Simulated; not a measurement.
# Li3LaBi2, PBE: a self-consistent calculation at fixed positions

Program: an electronic-structure code (development build), plane waves with its own PAW datasets. The cell is a known structure type with other elements put in, at an estimated volume. It was generated, and needn't be a real material.

## Input

Lengths are in Å, energies in eV and positions fractional. Keys for the starting density, mixing and convergence are left out.

```yaml
crystal:
  lattice:
    - [2.317106, 4.013343, 0.0]
    - [-2.317106, 4.013343, 0.0]
    - [0.0, 0.0, 7.38156]
  atoms:
    - { symbol: Li, position: [0.3333, 0.3334, 0.641] }
    - { symbol: Li, position: [0.6667, 0.6666, 0.359] }
    - { symbol: Li, position: [0.0, 0.0, 0.5] }
    - { symbol: La, position: [0.0, 0.0, 0.0] }
    - { symbol: Bi, position: [0.3333, 0.3334, 0.25062] }
    - { symbol: Bi, position: [0.6667, 0.6666, 0.74938] }
kpoints:
  mp_grid: { grid: [5, 5, 3], shift: [0.0, 0.0, 0.0] }
magnetization:
  spin_polarized: false
scf:
  occupations: { method: fermi_dirac, width: 0.0197 }
  lower_state_search: "off"
hamiltonian:
  pseudopotentials: { kind: paw }
  xc: pbe
basis:
  ecutwfc: 420
```

## Result

- Free energy: -31661.6206 eV per cell, -5276.9368 eV per atom (its zero depends on the PAW datasets)
- Energy extrapolated to zero smearing: -31661.6206 eV per cell
- Valence electrons: 50
- k-points at the start of the run: 24
- Spin: not polarised

Electrons near each atom are the smooth valence density's integral over a sphere (radii in Å: Li 1.40, La 1.40, Bi 1.40). The spheres may overlap, only waves up to 11 Å⁻¹ are summed, and the values aren't ionic charges.

| Atom | Electrons |
|---|---|
| Li 1 | 2.78 |
| Li 2 | 2.78 |
| Li 3 | 2.53 |
| La 4 | 8.22 |
| Bi 5 | 13.07 |
| Bi 6 | 13.07 |

Long-wave Fourier components of the smooth valence density, as its integral over the cell times exp(-iG·r), in electrons:

| h k l | d, Å | Re | Im |
|---|---|---|---|
| 0 0 1 | 7.382 | 2.88 | 0.00 |
| 0 1 0 | 4.013 | -4.44 | 0.00 |
| 1 1 0 | 4.013 | -4.43 | 0.00 |
| 1 0 0 | 4.013 | -4.43 | 0.00 |
| 0 0 2 | 3.691 | -12.8 | 0.00 |
| 0 1 1 | 3.526 | -9.00 | 0.00 |
| 0 1 -1 | 3.526 | 17.8 | 0.00 |
| 1 1 1 | 3.526 | 17.8 | 0.00 |
| 1 1 -1 | 3.526 | -9.01 | 0.00 |
| 1 0 1 | 3.526 | -9.01 | 0.00 |
| 1 0 -1 | 3.526 | 17.8 | 0.00 |
| 0 1 2 | 2.717 | 9.50 | 0.00 |
| 0 1 -2 | 2.717 | 15.3 | 0.00 |
| 1 0 2 | 2.717 | 9.49 | 0.00 |

This state isn't known to be the ground state.
